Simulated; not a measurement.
# Ni2B2O2, PBE +U: a self-consistent calculation at fixed positions

Program: an electronic-structure code (development build), plane waves with its own PAW datasets. The cell is a known structure type with other elements put in, at an estimated volume. It was generated, and needn't be a real material.

## Input

Lengths are in Å, energies in eV and positions fractional. Keys for the starting density, mixing and convergence are left out.

```yaml
crystal:
  lattice:
    - [2.94314014, 0.0, 0.0]
    - [0.0, 2.94314014, 0.0]
    - [0.0, 0.0, 5.50261544]
  atoms:
    - { symbol: Ni, position: [0.0, 0.5, 0.635], spin: 2.0 }
    - { symbol: Ni, position: [0.5, 0.0, 0.365], spin: 2.0 }
    - { symbol: B, position: [0.0, 0.5, 0.17] }
    - { symbol: B, position: [0.5, 0.0, 0.83] }
    - { symbol: O, position: [0.0, 0.0, 0.0] }
    - { symbol: O, position: [0.5, 0.5, 0.0] }
kpoints:
  mp_grid: { grid: [6, 6, 3], shift: [0.0, 0.0, 0.5] }
magnetization:
  spin_polarized: true
scf:
  occupations: { method: fermi_dirac }
  lower_state_search: "off"
hamiltonian:
  pseudopotentials: { kind: paw }
  xc: pbe
  hubbard:
    projectors: all-electron-ortho-atomic
    sites:
      - { l: d, u: 3.61, j: 0.88, site: 0 }
      - { l: d, u: 3.61, j: 0.88, site: 1 }
    double_counting: amf
basis:
  ecutwfc: 420
```

## Result

- Free energy: -13119.5300 eV per cell, -2186.5883 eV per atom (its zero depends on the PAW datasets)
- Energy extrapolated to zero smearing: -13119.4951 eV per cell
- Valence electrons: 54
- k-points at the start of the run: 56 (the crystal's symmetry wasn't imposed)
- Spin: collinear
- Total spin moment of the cell: about 0.0 μB

Electrons near each atom are the smooth valence density's integral over a sphere (radii in Å: Ni 1.38, B 1.15, O 0.95). The spheres may overlap, only waves up to 11 Å⁻¹ are summed, and the values aren't ionic charges. The spin moments are the program's own, from other spheres that don't overlap.

| Atom | Electrons | Spin moment, μB |
|---|---|---|
| Ni 1 | 17.67 | 0.70 |
| Ni 2 | 17.67 | -0.70 |
| B 3 | 3.13 | 0.00 |
| B 4 | 3.13 | 0.00 |
| O 5 | 5.87 | 0.00 |
| O 6 | 5.87 | 0.00 |

Long-wave Fourier components of the smooth valence density, as its integral over the cell times exp(-iG·r), in electrons:

| h k l | d, Å | Re | Im |
|---|---|---|---|
| 0 0 1 | 5.503 | -8.70 | 0.00 |
| 0 0 2 | 2.751 | 3.90 | 0.00 |
| 0 1 1 | 2.595 | 0.00 | -17.1 |
| 0 1 -1 | 2.595 | 0.00 | 17.1 |
| 1 0 1 | 2.595 | 0.00 | 17.1 |
| 1 0 -1 | 2.595 | 0.00 | -17.1 |
| 1 1 0 | 2.081 | -16.1 | 0.00 |
| 1 -1 0 | 2.081 | -16.1 | 0.00 |
| 0 1 2 | 2.010 | 0.00 | 21.6 |
| 0 1 -2 | 2.010 | 0.00 | -21.6 |
| 1 0 2 | 2.010 | 0.00 | -21.6 |
| 1 0 -2 | 2.010 | 0.00 | 21.6 |
| 1 1 1 | 1.946 | 19.1 | 0.00 |
| 1 1 -1 | 1.946 | 19.1 | 0.00 |

This state isn't known to be the ground state.
